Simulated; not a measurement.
# Te4Th2I4, PBE: a self-consistent calculation at fixed positions

Program: an electronic-structure code (development build), plane waves with its own PAW datasets. The cell matches entry 1526370 of the Crystallography Open Database, at 0.984 times its volume per atom.

## Input

Lengths are in Å, energies in eV and positions fractional. Keys for the starting density, mixing and convergence are left out.

```yaml
crystal:
  lattice:
    - [7.599932, 0.0, 0.0]
    - [3.799966, -7.128542, 0.0]
    - [2.78764, 0.0, -7.161012]
  atoms:
    - { symbol: Te, position: [0.1343, 0.0, 0.6549] }
    - { symbol: Te, position: [0.8657, 0.0, 0.3451] }
    - { symbol: Th, position: [0.1415, 0.717, 0.0] }
    - { symbol: Th, position: [0.8585, 0.283, 0.0] }
    - { symbol: Te, position: [0.6537, 0.0, 0.125] }
    - { symbol: Te, position: [0.3463, 0.0, 0.875] }
    - { symbol: I, position: [0.4366, 0.5846, 0.2549] }
    - { symbol: I, position: [0.9788, 0.5846, 0.7451] }
    - { symbol: I, position: [0.5634, 0.4154, 0.7451] }
    - { symbol: I, position: [0.0212, 0.4154, 0.2549] }
kpoints:
  mp_grid: { grid: [3, 3, 3], shift: [0.0, 0.0, 0.0] }
magnetization:
  spin_polarized: false
scf:
  occupations: { method: fermi_dirac }
  lower_state_search: "off"
hamiltonian:
  pseudopotentials: { kind: paw }
  xc: pbe
basis:
  ecutwfc: 420
```

## Result

- Free energy: -84448.8083 eV per cell, -8444.8808 eV per atom (its zero depends on the PAW datasets)
- Energy extrapolated to zero smearing: -84448.8046 eV per cell
- Valence electrons: 156
- k-points at the start of the run: 10
- Spin: not polarised

Electrons near each atom are the smooth valence density's integral over a sphere (radii in Å: Te 1.40, Th 1.40, I 1.40). The spheres may overlap, only waves up to 11 Å⁻¹ are summed, and the values aren't ionic charges.

| Atom | Electrons |
|---|---|
| Te 1 | 14.14 |
| Te 2 | 14.14 |
| Th 3 | 8.51 |
| Th 4 | 8.51 |
| Te 5 | 14.14 |
| Te 6 | 14.14 |
| I 7 | 15.14 |
| I 8 | 15.14 |
| I 9 | 15.14 |
| I 10 | 15.14 |

Long-wave Fourier components of the smooth valence density, as its integral over the cell times exp(-iG·r), in electrons:

| h k l | d, Å | Re | Im |
|---|---|---|---|
| 0 0 1 | 7.161 | 21.2 | 0.00 |
| 0 1 0 | 7.128 | 0.64 | 0.00 |
| 1 0 0 | 6.343 | 16.0 | 0.00 |
| 1 1 0 | 6.343 | 16.0 | 0.00 |
| 1 0 1 | 5.769 | 7.03 | 0.00 |
| 1 1 1 | 5.769 | 7.03 | 0.00 |
| 0 1 1 | 5.052 | 2.18 | 0.00 |
| 0 1 -1 | 5.052 | 2.18 | 0.00 |
| 1 0 -1 | 4.129 | -25.3 | 0.00 |
| 1 1 -1 | 4.129 | -25.3 | 0.00 |
| 1 2 0 | 3.946 | -12.7 | 0.00 |
| 1 -1 0 | 3.946 | -12.7 | 0.00 |
| 1 2 1 | 3.796 | 33.9 | 0.00 |
| 1 -1 1 | 3.796 | 33.9 | 0.00 |

This state isn't known to be the ground state.
